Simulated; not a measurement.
# Sn2Ir6, PBE: a self-consistent calculation at fixed positions

Program: an electronic-structure code (development build), plane waves with its own PAW datasets. The cell is a known structure type with other elements put in, then strained and with its atoms displaced. It was generated, and needn't be a real material.

## Input

Lengths are in Å, energies in eV and positions fractional. Keys for the starting density, mixing and convergence are left out.

```yaml
crystal:
  lattice:
    - [2.73854, 4.702395, 0.017086]
    - [-2.937517, 4.817274, -0.187242]
    - [0.164005, -0.078852, 4.554798]
  atoms:
    - { symbol: Sn, position: [0.341135, 0.310621, 0.255974] }
    - { symbol: Sn, position: [0.669843, 0.675503, 0.755391] }
    - { symbol: Ir, position: [0.822211, 0.849779, 0.257435] }
    - { symbol: Ir, position: [0.162333, 0.663451, 0.745566] }
    - { symbol: Ir, position: [0.356858, 0.808836, 0.253025] }
    - { symbol: Ir, position: [0.168794, 0.16416, 0.757041] }
    - { symbol: Ir, position: [0.831501, 0.334061, 0.251111] }
    - { symbol: Ir, position: [0.675921, 0.161171, 0.758993] }
kpoints:
  mp_grid: { grid: [4, 4, 4], shift: [0.5, 0.0, 0.5] }
magnetization:
  spin_polarized: false
scf:
  occupations: { method: fermi_dirac }
  lower_state_search: "off"
hamiltonian:
  pseudopotentials: { kind: paw }
  xc: pbe
basis:
  ecutwfc: 420
```

## Result

- Free energy: -83658.9154 eV per cell, -10457.3644 eV per atom (its zero depends on the PAW datasets)
- Energy extrapolated to zero smearing: -83658.8213 eV per cell
- Valence electrons: 130
- k-points at the start of the run: 32
- Spin: not polarised

Electrons near each atom are the smooth valence density's integral over a sphere (radii in Å: Sn 1.40, Ir 1.40). The spheres may overlap, only waves up to 11 Å⁻¹ are summed, and the values aren't ionic charges.

| Atom | Electrons |
|---|---|
| Sn 1 | 12.64 |
| Sn 2 | 12.65 |
| Ir 3 | 16.17 |
| Ir 4 | 16.09 |
| Ir 5 | 16.13 |
| Ir 6 | 16.12 |
| Ir 7 | 16.13 |
| Ir 8 | 16.16 |

Long-wave Fourier components of the smooth valence density, as its integral over the cell times exp(-iG·r), in electrons:

| h k l | d, Å | Re | Im |
|---|---|---|---|
| 0 1 0 | 4.951 | 4.26 | -0.02 |
| 1 0 0 | 4.783 | 0.61 | 2.51 |
| 1 1 0 | 4.755 | 1.37 | 0.33 |
| 0 0 1 | 4.544 | -0.03 | -0.02 |
| 0 1 -1 | 3.488 | -2.54 | -1.41 |
| 1 0 1 | 3.368 | 4.47 | 3.97 |
| 1 1 -1 | 3.341 | 4.36 | -0.35 |
| 1 1 1 | 3.232 | -4.09 | -1.40 |
| 1 0 -1 | 3.225 | -4.85 | -2.72 |
| 0 1 1 | 3.223 | 3.05 | -0.96 |
| 1 -1 0 | 2.831 | -3.10 | 3.61 |
| 1 2 0 | 2.813 | -3.52 | 2.84 |
| 2 1 0 | 2.721 | -2.96 | 2.24 |
| 1 -1 1 | 2.483 | 1.61 | -0.10 |

This state isn't known to be the ground state.
